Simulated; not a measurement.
# Lu2B4Co6, PBE: a self-consistent calculation at fixed positions

Program: an electronic-structure code (development build), plane waves with its own PAW datasets. The cell is strained, with displaced atoms. It was generated, and needn't be a real material.

## Input

Lengths are in Å, energies in eV and positions fractional. Keys for the starting density, mixing and convergence are left out.

```yaml
crystal:
  lattice:
    - [5.127048, -0.017317, 0.029693]
    - [-2.578521, 4.450455, -0.021604]
    - [0.036346, -0.009551, 6.296159]
  atoms:
    - { symbol: Lu, position: [0.98931, 0.985132, 0.006021] }
    - { symbol: Lu, position: [0.007587, 0.010188, 0.502207] }
    - { symbol: B, position: [0.30933, 0.668798, 0.995059] }
    - { symbol: B, position: [0.327877, 0.653779, 0.49823] }
    - { symbol: B, position: [0.652203, 0.310913, 0.989753] }
    - { symbol: B, position: [0.637944, 0.342853, 0.487068] }
    - { symbol: Co, position: [0.502187, 0.992288, 0.264939] }
    - { symbol: Co, position: [0.479358, 0.983845, 0.753188] }
    - { symbol: Co, position: [0.510668, 0.528962, 0.256179] }
    - { symbol: Co, position: [0.512639, 0.527388, 0.754704] }
    - { symbol: Co, position: [0.99567, 0.494202, 0.234227] }
    - { symbol: Co, position: [0.97964, 0.506781, 0.757175] }
kpoints:
  mp_grid: { grid: [4, 4, 3], shift: [0.0, 0.5, 0.0] }
magnetization:
  spin_polarized: false
scf:
  occupations: { method: fermi_dirac }
  lower_state_search: "off"
hamiltonian:
  pseudopotentials: { kind: paw }
  xc: pbe
basis:
  ecutwfc: 420
```

## Result

- Free energy: -60850.2988 eV per cell, -5070.8582 eV per atom (its zero depends on the PAW datasets)
- Energy extrapolated to zero smearing: -60850.1637 eV per cell
- Valence electrons: 164
- k-points at the start of the run: 24
- Spin: not polarised

Electrons near each atom are the smooth valence density's integral over a sphere (radii in Å: Lu 1.40, B 1.15, Co 1.39). The spheres may overlap, only waves up to 11 Å⁻¹ are summed, and the values aren't ionic charges.

| Atom | Electrons |
|---|---|
| Lu 1 | 22.96 |
| Lu 2 | 22.95 |
| B 3 | 2.87 |
| B 4 | 2.83 |
| B 5 | 2.80 |
| B 6 | 2.79 |
| Co 7 | 17.09 |
| Co 8 | 17.11 |
| Co 9 | 17.15 |
| Co 10 | 17.10 |
| Co 11 | 17.08 |
| Co 12 | 17.09 |

Long-wave Fourier components of the smooth valence density, as its integral over the cell times exp(-iG·r), in electrons:

| h k l | d, Å | Re | Im |
|---|---|---|---|
| 0 0 1 | 6.296 | 0.95 | -0.40 |
| 1 -1 0 | 4.453 | 7.84 | 0.69 |
| 0 1 0 | 4.442 | 7.89 | 7.96 |
| 1 0 0 | 4.427 | 7.47 | 2.63 |
| 1 -1 1 | 3.656 | 2.03 | -1.42 |
| 1 0 1 | 3.636 | 3.96 | 1.82 |
| 0 1 -1 | 3.635 | -0.82 | 3.33 |
| 0 1 1 | 3.624 | -4.13 | 2.32 |
| 1 -1 -1 | 3.616 | -5.82 | -0.61 |
| 1 0 -1 | 3.607 | 2.89 | 2.67 |
| 0 0 2 | 3.148 | -35.8 | 2.13 |
| 1 -1 2 | 2.585 | 51.9 | -2.79 |
| 1 0 2 | 2.576 | 51.7 | -9.45 |
| 0 1 -2 | 2.572 | 51.9 | -5.98 |

This state isn't known to be the ground state.
